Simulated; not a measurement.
# Er3Pd3Tl3, r2SCAN: a self-consistent calculation at fixed positions

Program: an electronic-structure code (development build), plane waves with its own PAW datasets. The cell is a known structure type with other elements put in, at an estimated volume. It was generated, and needn't be a real material.

## Input

Lengths are in Å, energies in eV and positions fractional. Keys for the starting density, mixing and convergence are left out.

```yaml
crystal:
  lattice:
    - [3.872338, 6.707083, 0.0]
    - [-3.872338, 6.707083, 0.0]
    - [0.0, 0.0, 3.767923]
  atoms:
    - { symbol: Er, position: [0.585, 0.415, 0.5] }
    - { symbol: Er, position: [0.415, 0.0, 0.5] }
    - { symbol: Er, position: [0.0, 0.585, 0.5] }
    - { symbol: Pd, position: [0.0, 0.0, 0.5] }
    - { symbol: Tl, position: [0.245, 0.755, 0.0] }
    - { symbol: Tl, position: [0.755, 0.0, 0.0] }
    - { symbol: Tl, position: [0.0, 0.245, 0.0] }
    - { symbol: Pd, position: [0.3333, 0.3334, 0.0] }
    - { symbol: Pd, position: [0.6667, 0.6666, 0.0] }
kpoints:
  mp_grid: { grid: [3, 3, 5], shift: [0.0, 0.0, 0.0] }
magnetization:
  spin_polarized: false
scf:
  occupations: { method: fermi_dirac }
  lower_state_search: standard
hamiltonian:
  pseudopotentials: { kind: paw }
  xc: r2scan
basis:
  ecutwfc: 500
```

## Result

- Free energy: -91628.8852 eV per cell, -10180.9872 eV per atom (its zero depends on the PAW datasets)
- Energy extrapolated to zero smearing: -91628.2933 eV per cell
- Valence electrons: 159
- k-points at the start of the run: 23 (the crystal's symmetry wasn't imposed)
- Spin: not polarised

Electrons near each atom are the smooth valence density's integral over a sphere (radii in Å: Er 1.40, Pd 1.40, Tl 1.40). The spheres may overlap, only waves up to 11 Å⁻¹ are summed, and the values aren't ionic charges.

| Atom | Electrons |
|---|---|
| Er 1 | 19.97 |
| Er 2 | 19.97 |
| Er 3 | 19.97 |
| Pd 4 | 17.59 |
| Tl 5 | 11.49 |
| Tl 6 | 11.49 |
| Tl 7 | 11.49 |
| Pd 8 | 17.36 |
| Pd 9 | 17.36 |

Long-wave Fourier components of the smooth valence density, as its integral over the cell times exp(-iG·r), in electrons:

| h k l | d, Å | Re | Im |
|---|---|---|---|
| 0 1 0 | 6.707 | -2.36 | 0.00 |
| 1 0 0 | 6.707 | -2.34 | 0.00 |
| 1 1 0 | 6.707 | -2.34 | 0.00 |
| 1 -1 0 | 3.872 | 12.5 | -14.7 |
| 1 2 0 | 3.872 | 12.5 | -14.7 |
| 2 1 0 | 3.872 | 12.5 | 14.7 |
| 0 0 1 | 3.768 | -10.1 | 0.00 |
| 0 2 0 | 3.353 | 22.8 | 0.00 |
| 2 0 0 | 3.353 | 22.7 | 0.00 |
| 2 2 0 | 3.353 | 22.7 | 0.00 |
| 0 1 1 | 3.285 | -5.98 | 0.00 |
| 0 1 -1 | 3.285 | -5.98 | 0.00 |
| 1 0 1 | 3.285 | -5.97 | 0.00 |
| 1 0 -1 | 3.285 | -5.97 | 0.00 |

This state isn't known to be the ground state.
